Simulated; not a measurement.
# RuMn3N, a composed functional: a self-consistent calculation at fixed positions

Program: an electronic-structure code (development build), plane waves with its own PAW datasets. The cell is a known structure type with other elements put in, then strained and with its atoms displaced. It was generated, and needn't be a real material.

## Input

Lengths are in Å, energies in eV and positions fractional. Keys for the starting density, mixing and convergence are left out.

```yaml
crystal:
  lattice:
    - [3.976546, -0.000611, 0.000544]
    - [-0.000611, 3.975069, 0.000608]
    - [0.000544, 0.000608, 3.976491]
  atoms:
    - { symbol: Ru, position: [0.997422, 0.005222, 0.011554], spin: 2.0 }
    - { symbol: Mn, position: [0.985478, 0.486365, 0.495265], spin: 4.5 }
    - { symbol: Mn, position: [0.50542, 0.002929, 0.48937], spin: 4.5 }
    - { symbol: Mn, position: [0.495397, 0.501277, 0.005173], spin: 4.5 }
    - { symbol: "N", position: [0.50017, 0.496437, 0.5014] }
kpoints:
  mp_grid: { grid: [3, 3, 3], shift: [0, 0, 0] }
magnetization:
  spin_polarized: true
scf:
  occupations: { method: fermi_dirac }
hamiltonian:
  pseudopotentials: { kind: paw }
  xc:
    exchange: pbe
    correlation: pbe
    exx: { coeff: 0.211, omega: 0.329 }
basis:
  ecutwfc: 420
```

## Result

The hybrid ran on the mesh above. Its free energy and density were then corrected to a 5×5×5 mesh, by adding the change that a PBE run showed between the two meshes.

- Free energy: -17958.9661 eV per cell, -3591.7932 eV per atom (its zero depends on the PAW datasets)
- Valence electrons: 66
- k-points at the start of the run: 14
- Spin: collinear
- Total spin moment of the cell: about 4.0 μB

Electrons near each atom are the smooth valence density's integral over a sphere (radii in Å: Ru 1.40, Mn 1.40, N 1.02). The spheres may overlap, only waves up to 11 Å⁻¹ are summed, and the values aren't ionic charges. The spin moments are the program's own, from other spheres that don't overlap.

| Atom | Electrons | Spin moment, μB |
|---|---|---|
| Ru 1 | 15.12 | 0.66 |
| Mn 2 | 14.73 | 3.35 |
| Mn 3 | 14.72 | -3.30 |
| Mn 4 | 14.70 | 3.40 |
| N 5 | 5.16 | -0.03 |

Long-wave Fourier components of the smooth valence density, as its integral over the cell times exp(-iG·r), in electrons:

| h k l | d, Å | Re | Im |
|---|---|---|---|
| 1 0 0 | 3.977 | -4.00 | 1.36 |
| 0 0 1 | 3.977 | -3.97 | -2.39 |
| 0 1 0 | 3.975 | -3.93 | -1.64 |
| 1 0 1 | 2.812 | 2.41 | -1.40 |
| 1 -1 0 | 2.812 | 2.33 | 0.84 |
| 0 1 1 | 2.812 | 2.25 | 0.14 |
| 1 0 -1 | 2.811 | 2.30 | -1.39 |
| 1 1 0 | 2.811 | 2.52 | -1.11 |
| 0 1 -1 | 2.811 | 2.37 | 1.63 |
| 1 -1 -1 | 2.296 | 29.9 | 0.59 |
| 1 -1 1 | 2.296 | 30.0 | 0.70 |
| 1 1 1 | 2.296 | 29.8 | 1.11 |
| 1 1 -1 | 2.295 | 29.8 | 1.01 |
| 2 0 0 | 1.988 | 30.0 | 1.47 |

This state isn't known to be the ground state.
